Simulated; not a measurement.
# PbNi2Y, PBE: a self-consistent calculation at fixed positions

Program: an electronic-structure code (development build), plane waves with its own PAW datasets. The cell is a known structure type with other elements put in, at an estimated volume, with no exact symmetry. It was generated, and needn't be a real material.

## Input

Lengths are in Å, energies in eV and positions fractional. Keys for the starting density, mixing and convergence are left out.

```yaml
crystal:
  lattice:
    - [-0.089428, 3.455604, 3.428398]
    - [3.299916, 0.032664, 3.306305]
    - [3.173308, 3.206904, 0.159272]
  atoms:
    - { symbol: Pb, position: [0.926665, 0.984849, 0.100787] }
    - { symbol: Ni, position: [0.265597, 0.234124, 0.291045], spin: 1.33, spin_axis: [0.79487, 0.43076, 0.42734] }
    - { symbol: Ni, position: [0.755391, 0.722466, 0.720992], spin: 1.33, spin_axis: [-0.12427, 0.77352, 0.62147] }
    - { symbol: "Y", position: [0.476781, 0.52183, 0.474869] }
kpoints:
  mp_grid: { grid: [5, 5, 5], shift: [0.0, 0.5, 0.0] }
magnetization:
  noncollinear: true
  spin_orbit: false
scf:
  occupations: { method: fermi_dirac, width: 0.0399 }
hamiltonian:
  pseudopotentials: { kind: paw }
  xc: pbe
basis:
  ecutwfc: 420
```

## Result

The moments were held by a constraint that the input above leaves out: spin_locking {"lock_directions": true}.

- Free energy: -27434.2816 eV per cell, -6858.5704 eV per atom (its zero depends on the PAW datasets)
- Energy extrapolated to zero smearing: -27434.2750 eV per cell
- Valence electrons: 61
- k-points at the start of the run: 63
- Spin: spinor wavefunctions, with every site's spin moment under 0.01 μB

Electrons near each atom are the smooth valence density's integral over a sphere (radii in Å: Pb 1.40, Ni 1.38, Y 1.40). The spheres may overlap, only waves up to 11 Å⁻¹ are summed, and the values aren't ionic charges.

| Atom | Electrons |
|---|---|
| Pb 1 | 12.36 |
| Ni 2 | 17.58 |
| Ni 3 | 17.84 |
| Y 4 | 9.08 |

Long-wave Fourier components of the smooth valence density, as its integral over the cell times exp(-iG·r), in electrons:

| h k l | d, Å | Re | Im |
|---|---|---|---|
| 1 0 0 | 3.978 | 0.70 | 3.29 |
| 1 1 1 | 3.838 | 11.3 | -1.57 |
| 0 1 0 | 3.788 | 1.51 | 1.66 |
| 0 0 1 | 3.598 | -5.60 | -5.98 |
| 1 0 1 | 3.300 | -13.8 | 3.21 |
| 1 1 0 | 3.279 | -15.6 | 2.39 |
| 0 1 1 | 3.276 | -14.6 | -6.81 |
| 2 1 1 | 2.433 | 32.1 | 2.58 |
| 1 -1 0 | 2.406 | 32.6 | -1.75 |
| 1 2 1 | 2.336 | 31.2 | 3.97 |
| 1 0 -1 | 2.300 | 29.0 | 3.97 |
| 1 1 2 | 2.252 | 27.3 | -2.32 |
| 0 1 -1 | 2.232 | 29.2 | 6.23 |
| 2 0 1 | 2.073 | 7.59 | -1.09 |
